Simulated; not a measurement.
# Ce3Pd3Mg3, r2SCAN +U: a self-consistent calculation at fixed positions

Program: an electronic-structure code (development build), plane waves with its own PAW datasets. The cell is strained, with displaced atoms. It was generated, and needn't be a real material.

## Input

Lengths are in Å, energies in eV and positions fractional. Keys for the starting density, mixing and convergence are left out.

```yaml
crystal:
  lattice:
    - [3.780182, 6.603982, 0.064822]
    - [-3.774703, 6.600818, 0.038784]
    - [0.013926, 0.031992, 4.057899]
  atoms:
    - { symbol: Ce, position: [0.593586, 0.445215, 0.484697] }
    - { symbol: Ce, position: [0.420978, 0.990645, 0.483328] }
    - { symbol: Ce, position: [0.010926, 0.58219, 0.52531] }
    - { symbol: Pd, position: [0.000283, 0.026281, 0.487753] }
    - { symbol: Mg, position: [0.263186, 0.755033, 0.000176] }
    - { symbol: Mg, position: [0.774067, 0.988482, 0.996254] }
    - { symbol: Mg, position: [0.001759, 0.226443, 0.002372] }
    - { symbol: Pd, position: [0.314334, 0.328341, 0.023098] }
    - { symbol: Pd, position: [0.66428, 0.631941, 0.996769] }
kpoints:
  mp_grid: { grid: [3, 3, 5], shift: [0.0, 0.5, 0.5] }
magnetization:
  spin_polarized: true
scf:
  occupations: { method: fermi_dirac }
hamiltonian:
  pseudopotentials: { kind: paw }
  xc: r2scan
  hubbard:
    projectors: all-electron-ortho-atomic
    sites: [{ species: Ce, l: f, u_eff: 5.92 }]
basis:
  ecutwfc: 500
```

## Result

- Free energy: -46508.9897 eV per cell, -5167.6655 eV per atom (its zero depends on the PAW datasets)
- Energy extrapolated to zero smearing: -46508.8927 eV per cell
- Valence electrons: 120
- k-points at the start of the run: 23
- Spin: collinear
- Total spin moment of the cell: about 3.5 μB

Electrons near each atom are the smooth valence density's integral over a sphere (radii in Å: Ce 1.40, Pd 1.40, Mg 1.40). The spheres may overlap, only waves up to 11 Å⁻¹ are summed, and the values aren't ionic charges. The spin moments are the program's own, from other spheres that don't overlap.

| Atom | Electrons | Spin moment, μB |
|---|---|---|
| Ce 1 | 9.46 | 0.99 |
| Ce 2 | 9.34 | 1.02 |
| Ce 3 | 9.32 | 1.03 |
| Pd 4 | 17.43 | 0.01 |
| Mg 5 | 9.09 | 0.01 |
| Mg 6 | 8.97 | 0.01 |
| Mg 7 | 9.20 | 0.00 |
| Pd 8 | 17.37 | -0.01 |
| Pd 9 | 17.55 | -0.01 |

Long-wave Fourier components of the smooth valence density, as its integral over the cell times exp(-iG·r), in electrons:

| h k l | d, Å | Re | Im |
|---|---|---|---|
| 1 1 0 | 6.602 | 5.46 | -8.72 |
| 1 0 0 | 6.559 | 4.47 | -1.14 |
| 0 1 0 | 6.555 | 0.30 | -2.28 |
| 0 0 1 | 4.058 | 17.8 | -3.10 |
| 2 1 0 | 3.804 | 25.5 | 5.12 |
| 1 2 0 | 3.802 | 23.7 | 7.47 |
| 1 -1 0 | 3.777 | 27.9 | 6.01 |
| 1 1 1 | 3.481 | -11.1 | -0.52 |
| 1 0 1 | 3.472 | -14.6 | 0.47 |
| 0 1 1 | 3.453 | -16.9 | -1.13 |
| 0 1 -1 | 3.447 | -11.4 | 0.81 |
| 1 1 -1 | 3.433 | -11.7 | 0.79 |
| 1 0 -1 | 3.430 | -10.4 | -2.23 |
| 2 2 0 | 3.301 | 0.44 | -14.7 |

This state isn't known to be the ground state. An open f shell has many self-consistent states, and a run often ends in a higher one.
